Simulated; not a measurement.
# Rh3Pa, PBE: a self-consistent calculation at fixed positions

Program: an electronic-structure code (development build), plane waves with its own PAW datasets. The cell is strained, with displaced atoms. It was generated, and needn't be a real material.

## Input

Lengths are in Å, energies in eV and positions fractional. Keys for the starting density, mixing and convergence are left out.

```yaml
crystal:
  lattice:
    - [4.054284, 0.016443, 0.007011]
    - [0.016443, 4.072124, 0.01562]
    - [0.007011, 0.01562, 4.073674]
  atoms:
    - { symbol: Rh, position: [0.999776, 0.484736, 0.488071] }
    - { symbol: Rh, position: [0.521997, 0.997798, 0.531152] }
    - { symbol: Rh, position: [0.499406, 0.499151, 0.017048] }
    - { symbol: Pa, position: [0.989228, 0.969851, 0.994343] }
kpoints:
  mp_grid: { grid: [5, 5, 5], shift: [0.0, 0.0, 0.5] }
magnetization:
  spin_polarized: false
scf:
  occupations: { method: fermi_dirac, width: 0.0881 }
  lower_state_search: "off"
hamiltonian:
  pseudopotentials: { kind: paw }
  xc: pbe
basis:
  ecutwfc: 420
```

## Result

- Free energy: -32859.8799 eV per cell, -8214.9700 eV per atom (its zero depends on the PAW datasets)
- Energy extrapolated to zero smearing: -32859.8291 eV per cell
- Valence electrons: 64
- k-points at the start of the run: 63
- Spin: not polarised

Electrons near each atom are the smooth valence density's integral over a sphere (radii in Å: Rh 1.40, Pa 1.40). The spheres may overlap, only waves up to 11 Å⁻¹ are summed, and the values aren't ionic charges.

| Atom | Electrons |
|---|---|
| Rh 1 | 16.38 |
| Rh 2 | 16.40 |
| Rh 3 | 16.38 |
| Pa 4 | 9.95 |

Long-wave Fourier components of the smooth valence density, as its integral over the cell times exp(-iG·r), in electrons:

| h k l | d, Å | Re | Im |
|---|---|---|---|
| 0 0 1 | 4.074 | -5.64 | 0.44 |
| 0 1 0 | 4.072 | -5.92 | 0.25 |
| 1 0 0 | 4.054 | -5.74 | 2.28 |
| 0 1 1 | 2.891 | -6.06 | 5.72 |
| 1 1 0 | 2.885 | -6.03 | 1.51 |
| 1 0 1 | 2.878 | -6.53 | -2.67 |
| 0 1 -1 | 2.869 | -5.78 | -2.44 |
| 1 0 -1 | 2.869 | -5.94 | 0.37 |
| 1 -1 0 | 2.861 | -5.87 | 2.01 |
| 1 1 1 | 2.363 | 27.1 | -1.25 |
| 1 1 -1 | 2.345 | 27.4 | 2.31 |
| 1 -1 -1 | 2.345 | 27.3 | -0.57 |
| 1 -1 1 | 2.338 | 26.8 | -4.10 |
| 0 0 2 | 2.037 | 21.4 | -2.93 |

This state isn't known to be the ground state.
